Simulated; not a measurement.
# GeCu3S4, a composed functional: a self-consistent calculation at fixed positions

Program: an electronic-structure code (development build), plane waves with its own PAW datasets. The cell is a known structure type with other elements put in, at an estimated volume. It was generated, and needn't be a real material.

## Input

Lengths are in Å, energies in eV and positions fractional. Keys for the starting density, mixing and convergence are left out.

```yaml
crystal:
  lattice:
    - [5.375262, 0.0, 0.0]
    - [0.0, 5.375262, 0.0]
    - [0.0, 0.0, 5.375262]
  atoms:
    - { symbol: Ge, position: [0.0, 0.0, 0.0] }
    - { symbol: Cu, position: [0.5, 0.0, 0.0] }
    - { symbol: Cu, position: [0.0, 0.5, 0.0] }
    - { symbol: Cu, position: [0.0, 0.0, 0.5] }
    - { symbol: S, position: [0.235, 0.235, 0.235] }
    - { symbol: S, position: [0.235, 0.765, 0.765] }
    - { symbol: S, position: [0.765, 0.765, 0.235] }
    - { symbol: S, position: [0.765, 0.235, 0.765] }
kpoints:
  mp_grid: { grid: [2, 2, 2], shift: [0, 0, 0] }
magnetization:
  spin_polarized: false
scf:
  occupations: { method: fermi_dirac }
hamiltonian:
  pseudopotentials: { kind: paw }
  xc:
    exchange: pbe
    correlation: pbe
    exx: { coeff: 0.449, omega: 0.321 }
basis:
  ecutwfc: 420
```

## Result

The hybrid ran on the mesh above. Its free energy and density were then corrected to a 4×4×4 mesh, by adding the change that a PBE run showed between the two meshes.

- Free energy: -27780.3242 eV per cell, -3472.5405 eV per atom (its zero depends on the PAW datasets)
- Valence electrons: 95
- k-points at the start of the run: 4
- Spin: not polarised

Electrons near each atom are the smooth valence density's integral over a sphere (radii in Å: Ge 1.40, Cu 1.40, S 1.32). The spheres may overlap, only waves up to 11 Å⁻¹ are summed, and the values aren't ionic charges.

| Atom | Electrons |
|---|---|
| Ge 1 | 13.72 |
| Cu 2 | 19.00 |
| Cu 3 | 19.00 |
| Cu 4 | 19.00 |
| S 5 | 5.53 |
| S 6 | 5.53 |
| S 7 | 5.53 |
| S 8 | 5.53 |

Long-wave Fourier components of the smooth valence density, as its integral over the cell times exp(-iG·r), in electrons:

| h k l | d, Å | Re | Im |
|---|---|---|---|
| 0 0 1 | 5.375 | 31.1 | 0.00 |
| 0 1 0 | 5.375 | 31.1 | 0.00 |
| 1 0 0 | 5.375 | 31.1 | 0.00 |
| 0 1 1 | 3.801 | -5.19 | 0.00 |
| 0 1 -1 | 3.801 | -5.19 | 0.00 |
| 1 0 1 | 3.801 | -5.19 | 0.00 |
| 1 0 -1 | 3.801 | -5.19 | 0.00 |
| 1 1 0 | 3.801 | -5.19 | 0.00 |
| 1 -1 0 | 3.801 | -5.19 | 0.00 |
| 1 1 1 | 3.103 | -34.8 | 10.9 |
| 1 1 -1 | 3.103 | -34.8 | -10.9 |
| 1 -1 1 | 3.103 | -34.8 | -10.9 |
| 1 -1 -1 | 3.103 | -34.8 | 10.9 |
| 0 0 2 | 2.688 | 42.5 | 0.00 |

This state isn't known to be the ground state.
